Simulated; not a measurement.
# Nb2S2C, a composed functional: a self-consistent calculation at fixed positions

Program: an electronic-structure code (development build), plane waves with its own PAW datasets. The cell is strained, with displaced atoms. It was generated, and needn't be a real material.

## Input

Lengths are in Å, energies in eV and positions fractional. Keys for the starting density, mixing and convergence are left out.

```yaml
crystal:
  lattice:
    - [3.213966, -0.011367, 0.011854]
    - [-1.616827, 2.843729, 0.03193]
    - [0.030992, 0.11429, 8.588935]
  atoms:
    - { symbol: Nb, position: [0.351441, 0.67517, 0.131277] }
    - { symbol: Nb, position: [0.630854, 0.332897, 0.862518] }
    - { symbol: S, position: [0.285617, 0.61505, 0.662311] }
    - { symbol: S, position: [0.655557, 0.379728, 0.315371] }
    - { symbol: C, position: [0.974438, 0.040541, 0.988688] }
kpoints:
  mp_grid: { grid: [6, 6, 2], shift: [0.0, 0.5, 0.0] }
magnetization:
  spin_polarized: false
scf:
  occupations: { method: fermi_dirac }
  lower_state_search: "off"
hamiltonian:
  pseudopotentials: { kind: paw }
  xc: { exchange: { b88: 0.52, pbe: 0.48 }, correlation: pbe }
basis:
  ecutwfc: 420
```

## Result

- Free energy: -11182.8362 eV per cell, -2236.5672 eV per atom (its zero depends on the PAW datasets)
- Energy extrapolated to zero smearing: -11182.8127 eV per cell
- Valence electrons: 42
- k-points at the start of the run: 36
- Spin: not polarised

Electrons near each atom are the smooth valence density's integral over a sphere (radii in Å: Nb 1.40, S 1.32, C 1.06). The spheres may overlap, only waves up to 11 Å⁻¹ are summed, and the values aren't ionic charges.

| Atom | Electrons |
|---|---|
| Nb 1 | 11.76 |
| Nb 2 | 11.74 |
| S 3 | 5.35 |
| S 4 | 5.49 |
| C 5 | 4.12 |

Long-wave Fourier components of the smooth valence density, as its integral over the cell times exp(-iG·r), in electrons:

| h k l | d, Å | Re | Im |
|---|---|---|---|
| 0 0 1 | 8.586 | 14.4 | 0.22 |
| 0 0 2 | 4.293 | -3.57 | -0.30 |
| 0 0 3 | 2.862 | -3.57 | 0.86 |
| 0 1 0 | 2.837 | -7.39 | -0.49 |
| 1 -1 0 | 2.805 | -4.07 | 0.27 |
| 1 0 0 | 2.788 | -7.56 | -0.40 |
| 0 1 1 | 2.716 | 5.08 | -0.51 |
| 0 1 -1 | 2.673 | -5.56 | -0.40 |
| 1 -1 -1 | 2.672 | -4.93 | 0.46 |
| 1 0 1 | 2.667 | -5.63 | 0.68 |
| 1 -1 1 | 2.661 | 4.26 | 0.82 |
| 1 0 -1 | 2.637 | 1.18 | -0.07 |
| 0 1 2 | 2.397 | 14.3 | 0.42 |
| 1 0 2 | 2.359 | -6.55 | -0.60 |

This state isn't known to be the ground state.
